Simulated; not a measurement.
# Se2Cr4, HSE06: a self-consistent calculation at fixed positions

Program: an electronic-structure code (development build), plane waves with its own PAW datasets. The cell is a known structure type with other elements put in, at an estimated volume. It was generated, and needn't be a real material.

## Input

Lengths are in Å, energies in eV and positions fractional. Keys for the starting density, mixing and convergence are left out.

```yaml
crystal:
  lattice:
    - [0.0, 3.890839, 3.890839]
    - [3.890839, 0.0, 3.890839]
    - [3.890839, 3.890839, 0.0]
  atoms:
    - { symbol: Se, position: [0.0, 0.0, 0.0] }
    - { symbol: Se, position: [0.25, 0.25, 0.25] }
    - { symbol: Cr, position: [0.625, 0.625, 0.625] }
    - { symbol: Cr, position: [0.125, 0.625, 0.625] }
    - { symbol: Cr, position: [0.625, 0.625, 0.125] }
    - { symbol: Cr, position: [0.625, 0.125, 0.625] }
kpoints:
  mp_grid: { grid: [2, 2, 2], shift: [0, 0, 0] }
magnetization:
  spin_polarized: false
scf:
  occupations: { method: fermi_dirac }
hamiltonian:
  pseudopotentials: { kind: paw }
  xc: hse06
basis:
  ecutwfc: 420
```

## Result

The hybrid ran on the mesh above. Its free energy and density were then corrected to a 4×4×4 mesh, by adding the change that a PBE run showed between the two meshes.

- Free energy: -24435.4393 eV per cell, -4072.5732 eV per atom (its zero depends on the PAW datasets)
- Valence electrons: 88
- k-points at the start of the run: 3
- Spin: not polarised

Electrons near each atom are the smooth valence density's integral over a sphere (radii in Å: Se 1.40, Cr 1.40). The spheres may overlap, only waves up to 11 Å⁻¹ are summed, and the values aren't ionic charges.

| Atom | Electrons |
|---|---|
| Se 1 | 14.76 |
| Se 2 | 14.76 |
| Cr 3 | 12.96 |
| Cr 4 | 12.96 |
| Cr 5 | 12.96 |
| Cr 6 | 12.96 |

Long-wave Fourier components of the smooth valence density, as its integral over the cell times exp(-iG·r), in electrons:

| h k l | d, Å | Re | Im |
|---|---|---|---|
| 0 0 1 | 4.493 | -3.00 | 3.00 |
| 0 1 0 | 4.493 | -3.00 | 3.00 |
| 1 0 0 | 4.493 | -3.00 | 3.00 |
| 1 1 1 | 4.493 | -3.00 | -3.00 |
| 0 1 -1 | 2.751 | 20.7 | 0.00 |
| 1 0 -1 | 2.751 | 20.7 | 0.00 |
| 1 1 2 | 2.751 | 20.7 | 0.00 |
| 1 2 1 | 2.751 | 20.7 | 0.00 |
| 1 -1 0 | 2.751 | 20.7 | 0.00 |
| 2 1 1 | 2.751 | 20.7 | 0.00 |
| 0 1 2 | 2.346 | 19.8 | 19.8 |
| 0 2 1 | 2.346 | 19.8 | 19.8 |
| 1 0 2 | 2.346 | 19.8 | 19.8 |
| 1 1 -1 | 2.346 | 19.8 | -19.8 |

This state isn't known to be the ground state.
